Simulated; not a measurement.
# Pd4Te4, a composed functional: a self-consistent calculation at fixed positions

Program: an electronic-structure code (development build), plane waves with its own PAW datasets. The cell is strained, with displaced atoms. It was generated, and needn't be a real material.

## Input

Lengths are in Å, energies in eV and positions fractional. Keys for the starting density, mixing and convergence are left out.

```yaml
crystal:
  lattice:
    - [6.17522, 3.590032, 0.03501]
    - [-2.031378, 3.543217, 0.004123]
    - [0.021096, 0.018683, 5.598167]
  atoms:
    - { symbol: Pd, position: [0.976252, 0.989743, 0.001911] }
    - { symbol: Pd, position: [0.480233, 0.472349, 0.027741] }
    - { symbol: Pd, position: [0.010984, 0.061359, 0.524983] }
    - { symbol: Pd, position: [0.540454, 0.535618, 0.461595] }
    - { symbol: Te, position: [0.159289, 0.519881, 0.25463] }
    - { symbol: Te, position: [0.669978, 0.028816, 0.26705] }
    - { symbol: Te, position: [0.326883, 0.000974, 0.751735] }
    - { symbol: Te, position: [0.808692, 0.557933, 0.737541] }
kpoints:
  mp_grid: { grid: [3, 5, 3], shift: [0.5, 0.5, 0.5] }
magnetization:
  spin_polarized: false
scf:
  occupations: { method: gaussian, width: 0.0145 }
  lower_state_search: "off"
hamiltonian:
  pseudopotentials: { kind: paw }
  xc:
    exchange: { pbe: { weight: 1.0, kappa: 1.181, mu: 0.1448 } }
    correlation: { pbe: { weight: 1.0, beta: 0.0768 } }
basis:
  ecutwfc: 420
```

## Result

- Free energy: -55299.2216 eV per cell, -6912.4027 eV per atom (its zero depends on the PAW datasets)
- Energy extrapolated to zero smearing: -55299.2212 eV per cell
- Valence electrons: 136
- k-points at the start of the run: 23
- Spin: not polarised

Electrons near each atom are the smooth valence density's integral over a sphere (radii in Å: Pd 1.40, Te 1.40). The spheres may overlap, only waves up to 11 Å⁻¹ are summed, and the values aren't ionic charges.

| Atom | Electrons |
|---|---|
| Pd 1 | 17.42 |
| Pd 2 | 17.49 |
| Pd 3 | 17.47 |
| Pd 4 | 17.70 |
| Te 5 | 14.11 |
| Te 6 | 14.29 |
| Te 7 | 14.07 |
| Te 8 | 14.19 |

Long-wave Fourier components of the smooth valence density, as its integral over the cell times exp(-iG·r), in electrons:

| h k l | d, Å | Re | Im |
|---|---|---|---|
| 1 0 0 | 7.143 | -0.21 | 4.57 |
| 0 0 1 | 5.598 | -2.27 | -4.16 |
| 1 0 1 | 4.427 | 0.11 | 1.98 |
| 1 0 -1 | 4.385 | -1.05 | -9.96 |
| 0 1 0 | 4.084 | 0.16 | -0.28 |
| 2 0 0 | 3.571 | 25.5 | -3.86 |
| 1 1 0 | 3.555 | 28.5 | -2.76 |
| 1 -1 0 | 3.536 | 33.0 | 0.42 |
| 0 1 1 | 3.303 | -2.20 | 8.04 |
| 0 1 -1 | 3.296 | 3.83 | -7.02 |
| 2 0 1 | 3.024 | -28.8 | 8.07 |
| 1 1 1 | 3.010 | 35.4 | 8.87 |
| 2 0 -1 | 2.997 | 32.9 | 20.1 |
| 1 -1 1 | 2.994 | 32.7 | 1.09 |

This state isn't known to be the ground state.
